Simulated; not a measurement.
# Ru3LuB2, a composed functional: a self-consistent calculation at fixed positions

Program: an electronic-structure code (development build), plane waves with its own PAW datasets. The cell is strained, with displaced atoms. It was generated, and needn't be a real material.

## Input

Lengths are in Å, energies in eV and positions fractional. Keys for the starting density, mixing and convergence are left out.

```yaml
crystal:
  lattice:
    - [2.756593, 4.896603, -0.014728]
    - [-2.812063, 4.928629, -0.017839]
    - [0.001725, -0.010426, 3.097412]
  atoms:
    - { symbol: Ru, position: [0.438209, 0.460877, 0.464087] }
    - { symbol: Ru, position: [0.476409, 0.031993, 0.522558] }
    - { symbol: Ru, position: [0.950806, 0.472345, 0.558564] }
    - { symbol: Lu, position: [0.98964, 0.017044, 0.004343] }
    - { symbol: B, position: [0.351902, 0.292452, 0.033569] }
    - { symbol: B, position: [0.620862, 0.701299, 0.08628] }
kpoints:
  mp_grid: { grid: [4, 4, 6], shift: [0.5, 0.0, 0.0] }
magnetization:
  spin_polarized: false
scf:
  occupations: { method: fermi_dirac, width: 0.0408 }
  lower_state_search: "off"
hamiltonian:
  pseudopotentials: { kind: paw }
  xc: { exchange: { pbe: 0.88, slater: 0.12 }, correlation: pbe }
basis:
  ecutwfc: 420
```

## Result

- Free energy: -32578.2122 eV per cell, -5429.7020 eV per atom (its zero depends on the PAW datasets)
- Energy extrapolated to zero smearing: -32578.1985 eV per cell
- Valence electrons: 79
- k-points at the start of the run: 48
- Spin: not polarised

Electrons near each atom are the smooth valence density's integral over a sphere (radii in Å: Ru 1.40, Lu 1.40, B 1.15). The spheres may overlap, only waves up to 11 Å⁻¹ are summed, and the values aren't ionic charges.

| Atom | Electrons |
|---|---|
| Ru 1 | 15.65 |
| Ru 2 | 15.80 |
| Ru 3 | 15.22 |
| Lu 4 | 22.89 |
| B 5 | 3.70 |
| B 6 | 2.80 |

Long-wave Fourier components of the smooth valence density, as its integral over the cell times exp(-iG·r), in electrons:

| h k l | d, Å | Re | Im |
|---|---|---|---|
| 1 1 0 | 4.912 | 4.69 | 1.23 |
| 0 1 0 | 4.868 | 7.02 | -10.4 |
| 1 0 0 | 4.821 | 5.65 | -1.78 |
| 0 0 1 | 3.097 | -8.64 | 1.17 |
| 1 2 0 | 2.837 | 11.3 | -1.48 |
| 2 1 0 | 2.809 | 16.8 | -12.7 |
| 1 -1 0 | 2.784 | 9.78 | -0.19 |
| 1 1 -1 | 2.628 | 21.2 | 3.14 |
| 0 1 -1 | 2.618 | 22.0 | 3.33 |
| 1 1 1 | 2.612 | 25.4 | -7.63 |
| 1 0 -1 | 2.609 | 23.9 | -0.87 |
| 0 1 1 | 2.608 | 23.0 | 2.99 |
| 1 0 1 | 2.603 | 21.4 | 6.28 |
| 2 2 0 | 2.456 | 28.4 | 11.5 |

This state isn't known to be the ground state.
